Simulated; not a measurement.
# H2Hf, r2SCAN: a self-consistent calculation at fixed positions

Program: an electronic-structure code (development build), plane waves with its own PAW datasets. The cell matches entry 2310961 of the Crystallography Open Database, at 0.980 times its volume per atom.

## Input

Lengths are in Å, energies in eV and positions fractional. Keys for the starting density, mixing and convergence are left out.

```yaml
crystal:
  lattice:
    - [-1.727206, 1.727206, 2.165712]
    - [1.727206, -1.727206, 2.165712]
    - [1.727206, 1.727206, -2.165712]
  atoms:
    - { symbol: H, position: [0.75, 0.25, 0.5] }
    - { symbol: H, position: [0.25, 0.75, 0.5] }
    - { symbol: Hf, position: [0.0, 0.0, 0.0] }
kpoints:
  mp_grid: { grid: [7, 7, 7], shift: [0.5, 0.5, 0.5] }
magnetization:
  spin_polarized: false
scf:
  occupations: { method: fermi_dirac, width: 0.1279 }
  lower_state_search: "off"
hamiltonian:
  pseudopotentials: { kind: paw }
  xc: r2scan
basis:
  ecutwfc: 500
```

## Result

- Free energy: -15766.5669 eV per cell, -5255.5223 eV per atom (its zero depends on the PAW datasets)
- Energy extrapolated to zero smearing: -15766.5529 eV per cell
- Valence electrons: 28
- k-points at the start of the run: 40
- Spin: not polarised

Electrons near each atom are the smooth valence density's integral over a sphere (radii in Å: H 0.66, Hf 1.40). The spheres may overlap, only waves up to 11 Å⁻¹ are summed, and the values aren't ionic charges.

| Atom | Electrons |
|---|---|
| H 1 | 0.76 |
| H 2 | 0.76 |
| Hf 3 | 24.16 |

Long-wave Fourier components of the smooth valence density, as its integral over the cell times exp(-iG·r), in electrons:

| h k l | d, Å | Re | Im |
|---|---|---|---|
| 1 0 -1 | 2.701 | 16.1 | 0.00 |
| 0 1 0 | 2.701 | 16.1 | 0.00 |
| 0 1 -1 | 2.701 | 16.1 | 0.00 |
| 1 0 0 | 2.701 | 16.1 | 0.00 |
| 1 -1 0 | 2.443 | 13.7 | 0.00 |
| 0 0 1 | 2.443 | 13.7 | 0.00 |
| 1 1 -1 | 2.166 | 12.2 | 0.00 |
| 1 -1 -1 | 1.727 | 10.7 | 0.00 |
| 1 -1 1 | 1.727 | 10.7 | 0.00 |
| 2 0 -1 | 1.621 | 9.75 | 0.00 |
| 0 2 -1 | 1.621 | 9.75 | 0.00 |
| 1 1 0 | 1.621 | 9.75 | 0.00 |
| 1 1 -2 | 1.621 | 9.75 | 0.00 |
| 0 1 1 | 1.455 | 7.37 | 0.00 |

This state isn't known to be the ground state.
